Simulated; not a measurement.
# Co2S2C, LDA: a self-consistent calculation at fixed positions

Program: an electronic-structure code (development build), plane waves with its own PAW datasets. The cell is a known structure type with other elements put in, at an estimated volume. It was generated, and needn't be a real material.

## Input

Lengths are in Å, energies in eV and positions fractional. Keys for the starting density, mixing and convergence are left out.

```yaml
crystal:
  lattice:
    - [1.574631, 2.727333, 0.0]
    - [-1.574631, 2.727333, 0.0]
    - [0.0, -1.818222, 8.164926]
  atoms:
    - { symbol: Co, position: [0.374, 0.374, 0.122] }
    - { symbol: Co, position: [0.626, 0.626, 0.878] }
    - { symbol: S, position: [0.23, 0.23, 0.69] }
    - { symbol: S, position: [0.77, 0.77, 0.31] }
    - { symbol: C, position: [0.0, 0.0, 0.0] }
kpoints:
  mp_grid: { grid: [7, 7, 3], shift: [0.5, 0.5, 0.5] }
magnetization:
  spin_polarized: true
  magnetic_field: 30.16
scf:
  occupations: { method: fermi_dirac, width: 0.0714 }
hamiltonian:
  pseudopotentials: { kind: paw }
  xc: lda
basis:
  ecutwfc: 420
```

## Result

- Free energy: -12106.4527 eV per cell, -2421.2905 eV per atom (its zero depends on the PAW datasets)
- Energy extrapolated to zero smearing: -12106.4168 eV per cell
- Valence electrons: 50
- k-points at the start of the run: 44
- Spin: collinear
- Total spin moment of the cell: about 0.0 μB

Electrons near each atom are the smooth valence density's integral over a sphere (radii in Å: Co 1.39, S 1.32, C 1.06). The spheres may overlap, only waves up to 11 Å⁻¹ are summed, and the values aren't ionic charges. The spin moments are the program's own, from other spheres that don't overlap.

| Atom | Electrons | Spin moment, μB |
|---|---|---|
| Co 1 | 17.17 | 0.01 |
| Co 2 | 17.17 | 0.01 |
| S 3 | 5.11 | 0.00 |
| S 4 | 5.11 | 0.00 |
| C 5 | 3.67 | 0.00 |

Long-wave Fourier components of the smooth valence density, as its integral over the cell times exp(-iG·r), in electrons:

| h k l | d, Å | Re | Im |
|---|---|---|---|
| 0 0 1 | 8.165 | 23.1 | 0.00 |
| 0 0 2 | 4.082 | -1.47 | 0.00 |
| 0 0 3 | 2.722 | -10.1 | 0.00 |
| 0 1 0 | 2.711 | -14.2 | 0.00 |
| 1 0 0 | 2.711 | -14.2 | 0.00 |
| 1 1 -1 | 2.711 | -14.2 | 0.00 |
| 1 1 0 | 2.662 | -2.23 | 0.00 |
| 0 1 -1 | 2.662 | -2.22 | 0.00 |
| 1 0 -1 | 2.662 | -2.22 | 0.00 |
| 1 0 1 | 2.491 | -17.8 | 0.00 |
| 1 1 -2 | 2.491 | -17.7 | 0.00 |
| 0 1 1 | 2.491 | -17.8 | 0.00 |
| 0 1 -2 | 2.383 | 18.4 | 0.00 |
| 1 0 -2 | 2.383 | 18.4 | 0.00 |

This state isn't known to be the ground state.
